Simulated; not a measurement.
# Co2Cu4O6, r2SCAN: a self-consistent calculation at fixed positions

Program: an electronic-structure code (development build), plane waves with its own PAW datasets. The cell is disordered. It was generated, and needn't be a real material.

## Input

Lengths are in Å, energies in eV and positions fractional. Keys for the starting density, mixing and convergence are left out.

```yaml
crystal:
  lattice:
    - [5.153036, -0.327325, -0.738687]
    - [0.068507, 5.384104, -0.003656]
    - [-1.329363, 1.07275, 4.642325]
  atoms:
    - { symbol: Co, position: [0.071957, 0.490033, 0.297474] }
    - { symbol: Co, position: [0.362706, 0.134004, 0.201592] }
    - { symbol: Cu, position: [0.134829, 0.074703, 0.648612] }
    - { symbol: Cu, position: [0.04449, 0.463952, 0.801769] }
    - { symbol: Cu, position: [0.501034, 0.71579, 0.578102] }
    - { symbol: Cu, position: [0.439789, 0.734111, 0.045498] }
    - { symbol: O, position: [0.537116, 0.171996, 0.652709] }
    - { symbol: O, position: [0.7479, 0.960035, 0.382647] }
    - { symbol: O, position: [0.937927, 0.808876, 0.903964] }
    - { symbol: O, position: [0.800472, 0.660674, 0.404419] }
    - { symbol: O, position: [0.722577, 0.112378, 0.034908] }
    - { symbol: O, position: [0.480187, 0.361886, 0.860789] }
kpoints:
  mp_grid: { grid: [4, 4, 4], shift: [0.5, 0.5, 0.0] }
magnetization:
  spin_polarized: false
scf:
  occupations: { method: cold, width: 0.2483 }
  lower_state_search: "off"
hamiltonian:
  pseudopotentials: { kind: paw }
  xc: r2scan
basis:
  ecutwfc: 500
```

## Result

- Free energy: -40173.5576 eV per cell, -3347.7965 eV per atom (its zero depends on the PAW datasets)
- Energy extrapolated to zero smearing: -40173.5818 eV per cell
- Valence electrons: 146
- k-points at the start of the run: 32
- Spin: not polarised

Electrons near each atom are the smooth valence density's integral over a sphere (radii in Å: Co 1.39, Cu 1.40, O 0.95). The spheres may overlap, only waves up to 11 Å⁻¹ are summed, and the values aren't ionic charges.

| Atom | Electrons |
|---|---|
| Co 1 | 16.50 |
| Co 2 | 16.66 |
| Cu 3 | 18.67 |
| Cu 4 | 18.87 |
| Cu 5 | 18.66 |
| Cu 6 | 18.73 |
| O 7 | 5.51 |
| O 8 | 5.61 |
| O 9 | 5.46 |
| O 10 | 5.66 |
| O 11 | 5.45 |
| O 12 | 5.52 |

Long-wave Fourier components of the smooth valence density, as the integral over the cell of the density times exp(-iG·r), in electrons:

| h k l | d, Å | Re | Im |
|---|---|---|---|
| 0 1 0 | 5.256 | -4.42 | 8.66 |
| 1 0 0 | 4.748 | -6.10 | -23.3 |
| 0 0 1 | 4.406 | -1.54 | 7.99 |
| 1 0 -1 | 4.205 | -8.16 | -14.7 |
| 0 1 1 | 3.794 | -2.79 | -3.59 |
| 1 1 0 | 3.600 | -29.5 | -17.6 |
| 1 -1 -1 | 3.583 | -13.1 | -10.9 |
| 1 -1 0 | 3.452 | -5.73 | 18.8 |
| 0 1 -1 | 3.072 | -5.89 | 0.38 |
| 1 1 -1 | 3.049 | -7.25 | -3.08 |
| 1 0 1 | 2.720 | -4.22 | 6.54 |
| 0 2 0 | 2.628 | 1.35 | -25.8 |
| 1 1 1 | 2.584 | 15.9 | 25.0 |
| 2 0 -1 | 2.580 | -18.4 | 1.35 |

This state isn't known to be the ground state. Spin polarisation was switched off, and a magnetic state may lie much lower.
